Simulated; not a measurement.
# Mg2Mo2N4, PBEsol: a self-consistent calculation at fixed positions

Program: an electronic-structure code (development build), plane waves with its own PAW datasets. The cell is strained, with displaced atoms. It was generated, and needn't be a real material.

## Input

Lengths are in Å, energies in eV and positions fractional. Keys for the starting density, mixing and convergence are left out.

```yaml
crystal:
  lattice:
    - [2.937726, -0.033076, 0.081475]
    - [-1.497503, 2.456813, -0.038363]
    - [0.295307, 0.009937, 10.24082]
  atoms:
    - { symbol: Mg, position: [0.023425, 0.017098, 0.999389] }
    - { symbol: Mg, position: [0.002697, 0.016718, 0.501995] }
    - { symbol: Mo, position: [0.300654, 0.641167, 0.751115] }
    - { symbol: Mo, position: [0.657522, 0.348284, 0.248876] }
    - { symbol: "N", position: [0.307413, 0.664574, 0.133708] }
    - { symbol: "N", position: [0.670641, 0.346784, 0.635264] }
    - { symbol: "N", position: [0.353702, 0.665023, 0.359002] }
    - { symbol: "N", position: [0.664611, 0.333528, 0.854461] }
kpoints:
  mp_grid: { grid: [7, 7, 2], shift: [0.5, 0.0, 0.0] }
magnetization:
  spin_polarized: false
scf:
  occupations: { method: fermi_dirac }
  lower_state_search: "off"
hamiltonian:
  pseudopotentials: { kind: paw }
  xc: pbesol
basis:
  ecutwfc: 420
```

## Result

- Free energy: -15139.1118 eV per cell, -1892.3890 eV per atom (its zero depends on the PAW datasets)
- Energy extrapolated to zero smearing: -15139.1034 eV per cell
- Valence electrons: 68
- k-points at the start of the run: 50
- Spin: not polarised

Electrons near each atom are the smooth valence density's integral over a sphere (radii in Å: Mg 1.40, Mo 1.40, N 1.02). The spheres may overlap, only waves up to 11 Å⁻¹ are summed, and the values aren't ionic charges.

| Atom | Electrons |
|---|---|
| Mg 1 | 9.71 |
| Mg 2 | 9.72 |
| Mo 3 | 13.97 |
| Mo 4 | 13.85 |
| N 5 | 5.17 |
| N 6 | 5.16 |
| N 7 | 5.21 |
| N 8 | 5.28 |

Long-wave Fourier components of the smooth valence density, as the integral over the cell of the density times exp(-iG·r), in electrons:

| h k l | d, Å | Re | Im |
|---|---|---|---|
| 0 0 1 | 10.229 | 0.11 | 0.28 |
| 0 0 2 | 5.114 | -8.06 | -0.34 |
| 0 0 3 | 3.410 | -0.44 | -0.01 |
| 0 0 4 | 2.557 | 14.9 | -1.47 |
| 1 -1 0 | 2.540 | 1.66 | -0.41 |
| 1 -1 1 | 2.493 | -3.83 | -1.77 |
| 1 0 0 | 2.489 | 1.99 | -1.76 |
| 1 0 1 | 2.446 | 3.59 | 0.07 |
| 0 1 0 | 2.440 | -0.36 | -1.52 |
| 1 -1 -1 | 2.438 | 2.65 | 0.00 |
| 1 0 -1 | 2.391 | -2.86 | -2.72 |
| 0 1 1 | 2.375 | -2.02 | -0.26 |
| 0 1 -1 | 2.372 | 2.20 | 0.44 |
| 1 -1 2 | 2.319 | 17.8 | 1.44 |

This state isn't known to be the ground state.
